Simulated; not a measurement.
# Sb4In4, RPBE: a self-consistent calculation at fixed positions

Program: an electronic-structure code (development build), plane waves with its own PAW datasets. The cell is a crystal's, with a point defect. It was generated, and needn't be a real material.

## Input

Lengths are in Å, energies in eV and positions fractional. Keys for the starting density, mixing and convergence are left out.

```yaml
crystal:
  lattice:
    - [-3.232316, 3.439114, 6.671774]
    - [3.233036, -3.391963, 6.648559]
    - [3.087515, 3.270377, 0.011968]
  atoms:
    - { symbol: Sb, position: [0.113502, 0.162974, 0.447939] }
    - { symbol: Sb, position: [0.156443, 0.596725, 0.950201] }
    - { symbol: Sb, position: [0.625954, 0.108128, 0.011554] }
    - { symbol: In, position: [0.617637, 0.595898, 0.486789] }
    - { symbol: In, position: [0.989531, 0.950115, 0.007454] }
    - { symbol: Sb, position: [0.009563, 0.499418, 0.485779] }
    - { symbol: In, position: [0.460999, 0.032234, 0.524956] }
    - { symbol: In, position: [0.489585, 0.494658, 0.000413] }
kpoints:
  mp_grid: { grid: [3, 3, 4], shift: [0.0, 0.5, 0.5] }
magnetization:
  spin_polarized: false
scf:
  occupations: { method: fermi_dirac, width: 0.1176 }
  lower_state_search: "off"
hamiltonian:
  pseudopotentials: { kind: paw }
  xc: rpbe
basis:
  ecutwfc: 420
```

## Result

- Free energy: -48395.3839 eV per cell, -6049.4230 eV per atom (its zero depends on the PAW datasets)
- Energy extrapolated to zero smearing: -48395.2946 eV per cell
- Valence electrons: 112
- k-points at the start of the run: 18
- Spin: not polarised

Electrons near each atom are the smooth valence density's integral over a sphere (radii in Å: Sb 1.40, In 1.40). The spheres may overlap, only waves up to 11 Å⁻¹ are summed, and the values aren't ionic charges.

| Atom | Electrons |
|---|---|
| Sb 1 | 13.20 |
| Sb 2 | 13.28 |
| Sb 3 | 13.15 |
| In 4 | 11.45 |
| In 5 | 11.41 |
| Sb 6 | 13.23 |
| In 7 | 11.48 |
| In 8 | 11.62 |

Long-wave Fourier components of the smooth valence density, as its integral over the cell times exp(-iG·r), in electrons:

| h k l | d, Å | Re | Im |
|---|---|---|---|
| 1 0 0 | 7.692 | 1.61 | -6.23 |
| 0 1 0 | 7.658 | -5.79 | -4.97 |
| 1 1 0 | 6.660 | -3.27 | 7.70 |
| 1 -1 0 | 4.695 | -2.30 | 2.13 |
| 0 0 1 | 4.490 | 0.25 | -1.76 |
| 2 1 0 | 4.021 | -4.29 | 5.04 |
| 1 2 0 | 4.007 | -7.61 | 10.4 |
| 1 0 1 | 3.963 | -2.80 | 0.07 |
| 0 1 -1 | 3.948 | 8.00 | 9.46 |
| 2 0 0 | 3.846 | 34.7 | -34.7 |
| 0 2 0 | 3.829 | 39.5 | -35.8 |
| 0 1 1 | 3.803 | -0.94 | 4.37 |
| 1 0 -1 | 3.798 | -6.35 | 4.73 |
| 1 1 1 | 3.732 | 28.9 | 42.2 |

This state isn't known to be the ground state.
